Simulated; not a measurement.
# Cu5Y, PBE: a self-consistent calculation at fixed positions

Program: an electronic-structure code (development build), plane waves with its own PAW datasets. The cell is strained, with displaced atoms. It was generated, and needn't be a real material.

## Input

Lengths are in Å, energies in eV and positions fractional. Keys for the starting density, mixing and convergence are left out.

```yaml
crystal:
  lattice:
    - [5.170484, 0.085271, -0.028098]
    - [-2.511395, 4.269509, -0.018392]
    - [-0.023001, -0.030664, 4.184512]
  atoms:
    - { symbol: Cu, position: [0.505844, 0.06819, 0.538732] }
    - { symbol: Cu, position: [0.547228, 0.583273, 0.551001] }
    - { symbol: Cu, position: [0.982595, 0.479913, 0.507893] }
    - { symbol: Cu, position: [0.264904, 0.587946, 0.99131] }
    - { symbol: Cu, position: [0.692929, 0.421243, 0.01573] }
    - { symbol: "Y", position: [0.985437, 0.006353, 0.994659] }
kpoints:
  mp_grid: { grid: [4, 4, 4], shift: [0.0, 0.5, 0.0] }
magnetization:
  spin_polarized: false
scf:
  occupations: { method: fermi_dirac }
  lower_state_search: "off"
hamiltonian:
  pseudopotentials: { kind: paw }
  xc: pbe
basis:
  ecutwfc: 420
```

## Result

- Free energy: -36974.7035 eV per cell, -6162.4506 eV per atom (its zero depends on the PAW datasets)
- Energy extrapolated to zero smearing: -36974.6667 eV per cell
- Valence electrons: 106
- k-points at the start of the run: 32
- Spin: not polarised

Electrons near each atom are the smooth valence density's integral over a sphere (radii in Å: Cu 1.40, Y 1.40). The spheres may overlap, only waves up to 11 Å⁻¹ are summed, and the values aren't ionic charges.

| Atom | Electrons |
|---|---|
| Cu 1 | 18.56 |
| Cu 2 | 18.76 |
| Cu 3 | 18.74 |
| Cu 4 | 18.72 |
| Cu 5 | 18.84 |
| Y 6 | 8.95 |

Long-wave Fourier components of the smooth valence density, as its integral over the cell times exp(-iG·r), in electrons:

| h k l | d, Å | Re | Im |
|---|---|---|---|
| 1 0 0 | 4.499 | -16.0 | 7.05 |
| 1 -1 0 | 4.368 | -18.1 | -2.91 |
| 0 1 0 | 4.310 | -37.1 | -0.15 |
| 0 0 1 | 4.184 | -8.04 | 9.49 |
| 1 0 -1 | 3.090 | 11.4 | 0.01 |
| 1 0 1 | 3.039 | 12.4 | -13.3 |
| 0 1 -1 | 3.024 | -4.57 | 2.09 |
| 1 -1 -1 | 3.024 | 12.9 | 0.89 |
| 1 -1 1 | 3.019 | 9.12 | 1.96 |
| 0 1 1 | 2.980 | -8.26 | 0.61 |
| 2 -1 0 | 2.584 | 15.7 | 13.1 |
| 1 1 0 | 2.548 | 6.40 | -4.78 |
| 1 -2 0 | 2.476 | 17.2 | -16.1 |
| 2 0 0 | 2.250 | 16.6 | -10.3 |

This state isn't known to be the ground state.
